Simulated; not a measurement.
# Ga4Cl8, PBE: a self-consistent calculation at fixed positions

Program: an electronic-structure code (development build), plane waves with its own PAW datasets. The cell is a known structure type with other elements put in, then strained and with its atoms displaced. It was generated, and needn't be a real material.

## Input

Lengths are in Å, energies in eV and positions fractional. Keys for the starting density, mixing and convergence are left out.

```yaml
crystal:
  lattice:
    - [5.82564, -0.005348, -0.014433]
    - [-0.013219, 14.403719, -0.023838]
    - [-0.010068, -0.006727, 4.08362]
  atoms:
    - { symbol: Ga, position: [0.032184, 0.303797, 0.992397] }
    - { symbol: Ga, position: [0.988692, 0.687491, 0.009817] }
    - { symbol: Ga, position: [0.509329, 0.195409, 0.480644] }
    - { symbol: Ga, position: [0.457897, 0.808412, 0.440637] }
    - { symbol: Cl, position: [0.267735, 0.422854, 0.998612] }
    - { symbol: Cl, position: [0.73092, 0.578047, 0.043556] }
    - { symbol: Cl, position: [0.753722, 0.087786, 0.4616] }
    - { symbol: Cl, position: [0.252372, 0.919366, 0.554382] }
    - { symbol: Cl, position: [0.224803, 0.148409, 0.993133] }
    - { symbol: Cl, position: [0.749235, 0.844686, 0.998182] }
    - { symbol: Cl, position: [0.736647, 0.354773, 0.542679] }
    - { symbol: Cl, position: [0.257107, 0.66059, 0.521936] }
kpoints:
  mp_grid: { grid: [3, 2, 5], shift: [0.5, 0.0, 0.0] }
magnetization:
  spin_polarized: false
scf:
  occupations: { method: fermi_dirac }
  lower_state_search: "off"
hamiltonian:
  pseudopotentials: { kind: paw }
  xc: pbe
basis:
  ecutwfc: 420
```

## Result

- Free energy: -23774.8542 eV per cell, -1981.2379 eV per atom (its zero depends on the PAW datasets)
- Energy extrapolated to zero smearing: -23774.6689 eV per cell
- Valence electrons: 108
- k-points at the start of the run: 16
- Spin: not polarised

Electrons near each atom are the smooth valence density's integral over a sphere (radii in Å: Ga 1.40, Cl 1.28). The spheres may overlap, only waves up to 11 Å⁻¹ are summed, and the values aren't ionic charges.

| Atom | Electrons |
|---|---|
| Ga 1 | 11.78 |
| Ga 2 | 11.86 |
| Ga 3 | 11.90 |
| Ga 4 | 12.02 |
| Cl 5 | 6.19 |
| Cl 6 | 6.20 |
| Cl 7 | 6.25 |
| Cl 8 | 6.28 |
| Cl 9 | 6.13 |
| Cl 10 | 6.12 |
| Cl 11 | 6.09 |
| Cl 12 | 6.16 |

Long-wave Fourier components of the smooth valence density, as its integral over the cell times exp(-iG·r), in electrons:

| h k l | d, Å | Re | Im |
|---|---|---|---|
| 0 1 0 | 14.404 | -0.47 | -0.07 |
| 0 2 0 | 7.202 | -30.7 | -0.61 |
| 1 0 0 | 5.826 | -1.01 | -3.65 |
| 1 -1 0 | 5.404 | -14.4 | -0.84 |
| 1 1 0 | 5.397 | -12.4 | -1.34 |
| 0 3 0 | 4.801 | -1.12 | 0.08 |
| 1 -2 0 | 4.533 | -3.06 | 5.08 |
| 1 2 0 | 4.525 | 2.11 | 0.54 |
| 0 0 1 | 4.084 | 1.23 | -3.78 |
| 0 1 -1 | 3.932 | -22.4 | 1.65 |
| 0 1 1 | 3.925 | -16.1 | -0.60 |
| 1 -3 0 | 3.708 | 33.4 | -0.41 |
| 1 3 0 | 3.702 | 32.8 | -0.07 |
| 0 4 0 | 3.601 | -15.9 | 1.28 |

This state isn't known to be the ground state.
